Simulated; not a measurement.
# NiSnAs, PBE: a self-consistent calculation at fixed positions

Program: an electronic-structure code (development build), plane waves with its own PAW datasets. The cell is a known structure type with other elements put in, then strained and with its atoms displaced. It was generated, and needn't be a real material.

## Input

Lengths are in Å, energies in eV and positions fractional. Keys for the starting density, mixing and convergence are left out.

```yaml
crystal:
  lattice:
    - [0.020318, 3.057264, 3.105673]
    - [3.232103, 0.029392, 3.096598]
    - [3.173111, 2.989198, 0.088384]
  atoms:
    - { symbol: Ni, position: [0.556799, 0.479243, 0.475431] }
    - { symbol: Sn, position: [0.231044, 0.297351, 0.224496] }
    - { symbol: As, position: [0.021596, 0.982568, 0.00604] }
kpoints:
  mp_grid: { grid: [5, 5, 5], shift: [0.5, 0.5, 0.5] }
magnetization:
  spin_polarized: false
scf:
  occupations: { method: fermi_dirac }
  lower_state_search: "off"
hamiltonian:
  pseudopotentials: { kind: paw }
  xc: pbe
basis:
  ecutwfc: 420
```

## Result

- Free energy: -16718.4673 eV per cell, -5572.8224 eV per atom (its zero depends on the PAW datasets)
- Energy extrapolated to zero smearing: -16718.4341 eV per cell
- Valence electrons: 47
- k-points at the start of the run: 63
- Spin: not polarised

Electrons near each atom are the smooth valence density's integral over a sphere (radii in Å: Ni 1.38, Sn 1.40, As 1.40). The spheres may overlap, only waves up to 11 Å⁻¹ are summed, and the values aren't ionic charges.

| Atom | Electrons |
|---|---|
| Ni 1 | 17.52 |
| Sn 2 | 12.51 |
| As 3 | 14.08 |

Long-wave Fourier components of the smooth valence density, as its integral over the cell times exp(-iG·r), in electrons:

| h k l | d, Å | Re | Im |
|---|---|---|---|
| 1 1 1 | 3.614 | -3.39 | 9.72 |
| 1 0 0 | 3.584 | -1.65 | -5.59 |
| 0 1 0 | 3.564 | -6.25 | -9.57 |
| 0 0 1 | 3.477 | -1.97 | -11.6 |
| 0 1 1 | 3.192 | 15.4 | 5.88 |
| 1 1 0 | 3.055 | 15.4 | -1.89 |
| 1 0 1 | 3.007 | 15.4 | -6.77 |
| 1 2 1 | 2.236 | 25.1 | -0.84 |
| 1 -1 0 | 2.203 | 23.0 | -4.82 |
| 1 0 -1 | 2.179 | 23.3 | -6.50 |
| 2 1 1 | 2.179 | 23.6 | -5.64 |
| 1 1 2 | 2.175 | 24.7 | 0.96 |
| 0 1 -1 | 2.109 | 23.4 | -1.64 |
| 0 2 1 | 1.921 | -0.49 | 1.55 |

This state isn't known to be the ground state.
